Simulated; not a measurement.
# Cd4Ni12N4PdCu3, a composed functional: a self-consistent calculation at fixed positions

Program: an electronic-structure code (development build), plane waves with its own PAW datasets. The cell is a stack of two films. It was generated, and needn't be a real material.

## Input

Lengths are in Å, energies in eV and positions fractional. Keys for the starting density, mixing and convergence are left out.

```yaml
crystal:
  lattice:
    - [3.799017, 0.036408, 0.008127]
    - [0.036408, 3.746299, 0.01725]
    - [0.043811, 0.092988, 20.794382]
  atoms:
    - { symbol: Cd, position: [0.697309, 0.090335, 0.150506] }
    - { symbol: Cd, position: [0.723222, 0.113104, 0.344854] }
    - { symbol: Cd, position: [0.760012, 0.093123, 0.545457] }
    - { symbol: Cd, position: [0.701603, 0.134505, 0.738669] }
    - { symbol: Ni, position: [0.740873, 0.610303, 0.045414] }
    - { symbol: Ni, position: [0.728725, 0.606854, 0.244144] }
    - { symbol: Ni, position: [0.680339, 0.626043, 0.448396] }
    - { symbol: Ni, position: [0.713198, 0.638515, 0.641685] }
    - { symbol: Ni, position: [0.197525, 0.082978, 0.051651] }
    - { symbol: Ni, position: [0.249047, 0.116863, 0.246502] }
    - { symbol: Ni, position: [0.18131, 0.085869, 0.446408] }
    - { symbol: Ni, position: [0.227705, 0.121629, 0.638261] }
    - { symbol: Ni, position: [0.198596, 0.602987, 0.146844] }
    - { symbol: Ni, position: [0.222494, 0.679729, 0.346161] }
    - { symbol: Ni, position: [0.172843, 0.62098, 0.547706] }
    - { symbol: Ni, position: [0.239119, 0.597242, 0.741395] }
    - { symbol: "N", position: [0.194324, 0.629129, 0.050666] }
    - { symbol: "N", position: [0.220587, 0.591367, 0.246758] }
    - { symbol: "N", position: [0.153917, 0.631431, 0.446393] }
    - { symbol: "N", position: [0.188917, 0.62579, 0.639682] }
    - { symbol: Pd, position: [0.030234, 0.109085, 0.941797] }
    - { symbol: Cu, position: [0.476302, 0.060905, 0.856852] }
    - { symbol: Cu, position: [0.535857, 0.578478, 0.938871] }
    - { symbol: Cu, position: [0.004811, 0.577425, 0.850601] }
kpoints:
  mp_grid: { grid: [5, 5, 1], shift: [0.5, 0.0, 0.5] }
magnetization:
  spin_polarized: false
scf:
  occupations: { method: gaussian, width: 0.0114 }
  lower_state_search: "off"
hamiltonian:
  pseudopotentials: { kind: paw }
  xc: { exchange: { b88: 0.44, pbe: 0.56 }, correlation: pbe }
basis:
  ecutwfc: 420
```

## Result

- Free energy: -131573.2005 eV per cell, -5482.2167 eV per atom (its zero depends on the PAW datasets)
- Energy extrapolated to zero smearing: -131573.1997 eV per cell
- Valence electrons: 391
- k-points at the start of the run: 13
- Spin: not polarised

Electrons near each atom are the smooth valence density's integral over a sphere (radii in Å: Cd 1.40, Ni 1.38, N 1.02, Pd 1.40, Cu 1.40). The spheres may overlap, only waves up to 11 Å⁻¹ are summed, and the values aren't ionic charges.

| Atom | Electrons |
|---|---|
| Cd 1 | 18.94 |
| Cd 2 | 18.91 |
| Cd 3 | 19.06 |
| Cd 4 | 18.92 |
| Ni 5 | 18.20 |
| Ni 6 | 18.16 |
| Ni 7 | 18.14 |
| Ni 8 | 18.21 |
| Ni 9 | 18.43 |
| Ni 10 | 18.30 |
| Ni 11 | 18.38 |
| Ni 12 | 18.25 |
| Ni 13 | 17.83 |
| Ni 14 | 17.77 |
| Ni 15 | 18.05 |
| Ni 16 | 17.58 |
| N 17 | 5.12 |
| N 18 | 5.04 |
| N 19 | 5.11 |
| N 20 | 5.08 |
| Pd 21 | 17.38 |
| Cu 22 | 18.60 |
| Cu 23 | 18.63 |
| Cu 24 | 18.52 |

Long-wave Fourier components of the smooth valence density, as its integral over the cell times exp(-iG·r), in electrons:

| h k l | d, Å | Re | Im |
|---|---|---|---|
| 0 0 1 | 20.794 | -4.80 | -4.34 |
| 0 0 2 | 10.397 | 3.24 | -5.44 |
| 0 0 3 | 6.931 | -0.52 | 11.4 |
| 0 0 4 | 5.198 | -10.5 | 7.53 |
| 0 0 5 | 4.159 | -11.8 | -16.4 |
| 1 0 0 | 3.799 | 8.41 | -12.9 |
| 0 1 0 | 3.746 | -3.41 | 19.4 |
| 1 0 1 | 3.739 | -8.03 | -2.80 |
| 1 0 -1 | 3.734 | -5.59 | 2.69 |
| 0 1 1 | 3.692 | -1.56 | -11.9 |
| 0 1 -1 | 3.680 | -12.9 | 0.02 |
| 1 0 2 | 3.572 | 13.7 | -4.81 |
| 1 0 -2 | 3.563 | 15.3 | 10.3 |
| 0 1 2 | 3.534 | 2.32 | 10.8 |

This state isn't known to be the ground state.
